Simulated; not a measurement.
# Rb2MoNaF6, PBEsol: a self-consistent calculation at fixed positions

Program: an electronic-structure code (development build), plane waves with its own PAW datasets. The cell is strained, with displaced atoms. It was generated, and needn't be a real material.

## Input

Lengths are in Å, energies in eV and positions fractional. Keys for the starting density, mixing and convergence are left out.

```yaml
crystal:
  lattice:
    - [-0.018403, 4.420664, 4.256678]
    - [4.298773, -0.003925, 4.2422]
    - [4.310266, 4.417679, -0.015417]
  atoms:
    - { symbol: Rb, position: [0.22637, 0.263605, 0.237146] }
    - { symbol: Rb, position: [0.793422, 0.748026, 0.762358] }
    - { symbol: Mo, position: [0.021183, 0.949086, 0.99593] }
    - { symbol: Na, position: [0.542894, 0.50031, 0.486949] }
    - { symbol: F, position: [0.792248, 0.221062, 0.23677] }
    - { symbol: F, position: [0.237719, 0.740125, 0.267852] }
    - { symbol: F, position: [0.257396, 0.755894, 0.735769] }
    - { symbol: F, position: [0.779896, 0.237818, 0.740994] }
    - { symbol: F, position: [0.267471, 0.199205, 0.741936] }
    - { symbol: F, position: [0.731385, 0.754323, 0.247744] }
kpoints:
  mp_grid: { grid: [4, 4, 4], shift: [0.0, 0.5, 0.0] }
magnetization:
  spin_polarized: false
scf:
  occupations: { method: fermi_dirac }
  lower_state_search: "off"
hamiltonian:
  pseudopotentials: { kind: paw }
  xc: pbesol
basis:
  ecutwfc: 420
```

## Result

- Free energy: -17617.1511 eV per cell, -1761.7151 eV per atom (its zero depends on the PAW datasets)
- Energy extrapolated to zero smearing: -17616.9512 eV per cell
- Valence electrons: 83
- k-points at the start of the run: 32
- Spin: not polarised

Electrons near each atom are the smooth valence density's integral over a sphere (radii in Å: Rb 1.40, Mo 1.40, Na 1.40, F 0.96). The spheres may overlap, only waves up to 11 Å⁻¹ are summed, and the values aren't ionic charges.

| Atom | Electrons |
|---|---|
| Rb 1 | 7.46 |
| Rb 2 | 7.47 |
| Mo 3 | 12.57 |
| Na 4 | 8.79 |
| F 5 | 6.67 |
| F 6 | 6.66 |
| F 7 | 6.72 |
| F 8 | 6.67 |
| F 9 | 6.67 |
| F 10 | 6.72 |

Long-wave Fourier components of the smooth valence density, as its integral over the cell times exp(-iG·r), in electrons:

| h k l | d, Å | Re | Im |
|---|---|---|---|
| 1 0 0 | 5.013 | 7.59 | 0.19 |
| 0 0 1 | 5.008 | 2.68 | -0.38 |
| 0 1 0 | 4.990 | 5.55 | 3.78 |
| 1 1 1 | 4.984 | 1.29 | 4.13 |
| 1 0 1 | 4.421 | 18.5 | -1.16 |
| 0 1 1 | 4.314 | 17.5 | 5.18 |
| 1 1 0 | 4.257 | 18.1 | -1.75 |
| 1 -1 0 | 3.090 | 10.9 | -3.12 |
| 1 1 2 | 3.085 | 11.1 | 2.20 |
| 0 1 -1 | 3.067 | 11.7 | -1.10 |
| 2 1 1 | 3.066 | 10.4 | -6.60 |
| 1 0 -1 | 3.041 | 11.6 | -1.43 |
| 1 2 1 | 3.019 | 11.2 | -2.16 |
| 2 0 1 | 2.653 | -4.27 | 1.29 |

This state isn't known to be the ground state.
